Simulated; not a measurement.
# O6Cu4Cs4, PBE +U: a self-consistent calculation at fixed positions

Program: an electronic-structure code (development build), plane waves with its own PAW datasets. The cell is a known structure type with other elements put in, at an estimated volume. It was generated, and needn't be a real material.

## Input

Lengths are in Å, energies in eV and positions fractional. Keys for the starting density, mixing and convergence are left out.

```yaml
crystal:
  lattice:
    - [0.0, 3.42559365, 9.44358573]
    - [5.93329918, 0.0, 0.0]
    - [0.0, -3.42559265, 4.72179287]
  atoms:
    - { symbol: O, position: [0.0, 0.0, 0.5] }
    - { symbol: O, position: [0.5, 0.5, 0.5] }
    - { symbol: O, position: [0.25, 0.25, 0.0] }
    - { symbol: O, position: [0.75, 0.75, 0.0] }
    - { symbol: O, position: [0.25, 0.75, 0.0] }
    - { symbol: O, position: [0.75, 0.25, 0.0] }
    - { symbol: Cu, position: [0.24013, 0.0, 0.24013], spin: 1.0 }
    - { symbol: Cu, position: [0.74013, 0.5, 0.24013], spin: -1.0 }
    - { symbol: Cu, position: [0.25987, 0.5, 0.75987], spin: 1.0 }
    - { symbol: Cu, position: [0.75987, 0.0, 0.75987], spin: -1.0 }
    - { symbol: Cs, position: [0.0, 0.0, 0.0] }
    - { symbol: Cs, position: [0.5, 0.5, 0.0] }
    - { symbol: Cs, position: [0.0, 0.5, 0.5] }
    - { symbol: Cs, position: [0.5, 0.0, 0.5] }
kpoints:
  mp_grid: { grid: [2, 3, 4], shift: [0.0, 0.0, 0.0] }
magnetization:
  spin_polarized: true
scf:
  occupations: { method: gaussian, width: 0.0105 }
hamiltonian:
  pseudopotentials: { kind: paw }
  xc: pbe
  hubbard:
    projectors: all-electron-ortho-atomic
    sites: [{ species: Cu, l: d, u_eff: 4.83 }]
basis:
  ecutwfc: 420
```

## Result

- Free energy: -52575.5955 eV per cell, -3755.3997 eV per atom (its zero depends on the PAW datasets)
- Energy extrapolated to zero smearing: -52575.5953 eV per cell
- Valence electrons: 148
- k-points at the start of the run: 12
- Spin: collinear
- Total spin moment of the cell: about 0.5 μB

Electrons near each atom are the smooth valence density's integral over a sphere (radii in Å: O 0.95, Cu 1.40, Cs 1.40). The spheres may overlap, only waves up to 11 Å⁻¹ are summed, and the values aren't ionic charges. The spin moments are the program's own, from other spheres that don't overlap.

| Atom | Electrons | Spin moment, μB |
|---|---|---|
| O 1 | 5.49 | 0.06 |
| O 2 | 5.49 | 0.06 |
| O 3 | 5.49 | 0.10 |
| O 4 | 5.49 | -0.03 |
| O 5 | 5.49 | 0.10 |
| O 6 | 5.49 | -0.03 |
| Cu 7 | 18.56 | 0.05 |
| Cu 8 | 18.56 | 0.00 |
| Cu 9 | 18.56 | 0.05 |
| Cu 10 | 18.56 | 0.00 |
| Cs 11 | 6.72 | 0.00 |
| Cs 12 | 6.72 | 0.00 |
| Cs 13 | 6.69 | 0.00 |
| Cs 14 | 6.69 | 0.00 |

Long-wave Fourier components of the smooth valence density, as its integral over the cell times exp(-iG·r), in electrons:

| h k l | d, Å | Re | Im |
|---|---|---|---|
| 0 0 1 | 4.830 | 15.4 | 0.00 |
| 1 1 0 | 4.830 | 15.4 | 0.00 |
| 1 -1 0 | 4.830 | 15.4 | 0.00 |
| 2 0 1 | 4.722 | -45.6 | 0.00 |
| 2 0 0 | 4.159 | -55.2 | 0.00 |
| 1 1 1 | 4.159 | -55.2 | 0.00 |
| 1 -1 1 | 4.159 | -55.2 | 0.00 |
| 1 1 -1 | 2.967 | 60.5 | 0.00 |
| 1 -1 -1 | 2.967 | 60.5 | 0.00 |
| 0 2 0 | 2.967 | 60.5 | 0.00 |
| 2 0 2 | 2.916 | 58.3 | 0.00 |
| 3 1 1 | 2.916 | 58.3 | 0.00 |
| 3 -1 1 | 2.916 | 58.3 | 0.00 |
| 2 0 -1 | 2.528 | -20.2 | 0.00 |

This state isn't known to be the ground state.
